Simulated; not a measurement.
# S2F2Nd2, a composed functional: a self-consistent calculation at fixed positions

Program: an electronic-structure code (development build), plane waves with its own PAW datasets. The cell matches entry 1532166 of the Crystallography Open Database, at 1.035 times its volume per atom.

## Input

Lengths are in Å, energies in eV and positions fractional. Keys for the starting density, mixing and convergence are left out.

```yaml
crystal:
  lattice:
    - [3.98426, 0.0, 0.0]
    - [0.0, 3.98426, 0.0]
    - [0.0, 0.0, 6.995441]
  atoms:
    - { symbol: S, position: [0.25, 0.25, 0.6486] }
    - { symbol: S, position: [0.75, 0.75, 0.3514] }
    - { symbol: F, position: [0.75, 0.25, 0.0] }
    - { symbol: F, position: [0.25, 0.75, 0.0] }
    - { symbol: Nd, position: [0.25, 0.25, 0.23007], spin: 3.0 }
    - { symbol: Nd, position: [0.75, 0.75, 0.76993], spin: 3.0 }
kpoints:
  mp_grid: { grid: [5, 5, 3], shift: [0, 0, 0] }
magnetization:
  spin_polarized: true
scf:
  occupations: { method: fermi_dirac }
hamiltonian:
  pseudopotentials: { kind: paw }
  xc: { exchange: pbesol, correlation: pbesol, exx: { coeff: 0.371 } }
basis:
  ecutwfc: 420
```

## Result

- Free energy: -17963.9940 eV per cell, -2993.9990 eV per atom (its zero depends on the PAW datasets)
- Energy extrapolated to zero smearing: -17963.9940 eV per cell
- Valence electrons: 54
- k-points at the start of the run: 12
- Spin: collinear
- Total spin moment of the cell: about 6.0 μB

Electrons near each atom are the smooth valence density's integral over a sphere (radii in Å: S 1.32, F 0.96, Nd 1.40). The spheres may overlap, only waves up to 11 Å⁻¹ are summed, and the values aren't ionic charges. The spin moments are the program's own, from other spheres that don't overlap.

| Atom | Electrons | Spin moment, μB |
|---|---|---|
| S 1 | 5.42 | -0.03 |
| S 2 | 5.42 | -0.03 |
| F 3 | 6.76 | 0.00 |
| F 4 | 6.76 | 0.00 |
| Nd 5 | 11.25 | 2.95 |
| Nd 6 | 11.25 | 2.95 |

Long-wave Fourier components of the smooth valence density, as its integral over the cell times exp(-iG·r), in electrons:

| h k l | d, Å | Re | Im |
|---|---|---|---|
| 0 0 1 | 6.995 | 10.1 | 0.00 |
| 0 0 2 | 3.498 | -5.03 | 0.00 |
| 0 1 1 | 3.462 | -9.58 | 0.00 |
| 0 1 -1 | 3.462 | 9.58 | 0.00 |
| 1 0 1 | 3.462 | -9.58 | 0.00 |
| 1 0 -1 | 3.462 | 9.58 | 0.00 |
| 1 1 0 | 2.817 | -6.03 | 0.00 |
| 1 -1 0 | 2.817 | 6.03 | 0.00 |
| 0 1 2 | 2.628 | -6.57 | 0.00 |
| 0 1 -2 | 2.628 | 6.57 | 0.00 |
| 1 0 2 | 2.628 | -6.57 | 0.00 |
| 1 0 -2 | 2.628 | 6.57 | 0.00 |
| 1 1 1 | 2.613 | 11.2 | 0.01 |
| 1 1 -1 | 2.613 | 11.2 | -0.01 |

This state isn't known to be the ground state. An open f shell has many self-consistent states, and a run often ends in a higher one.
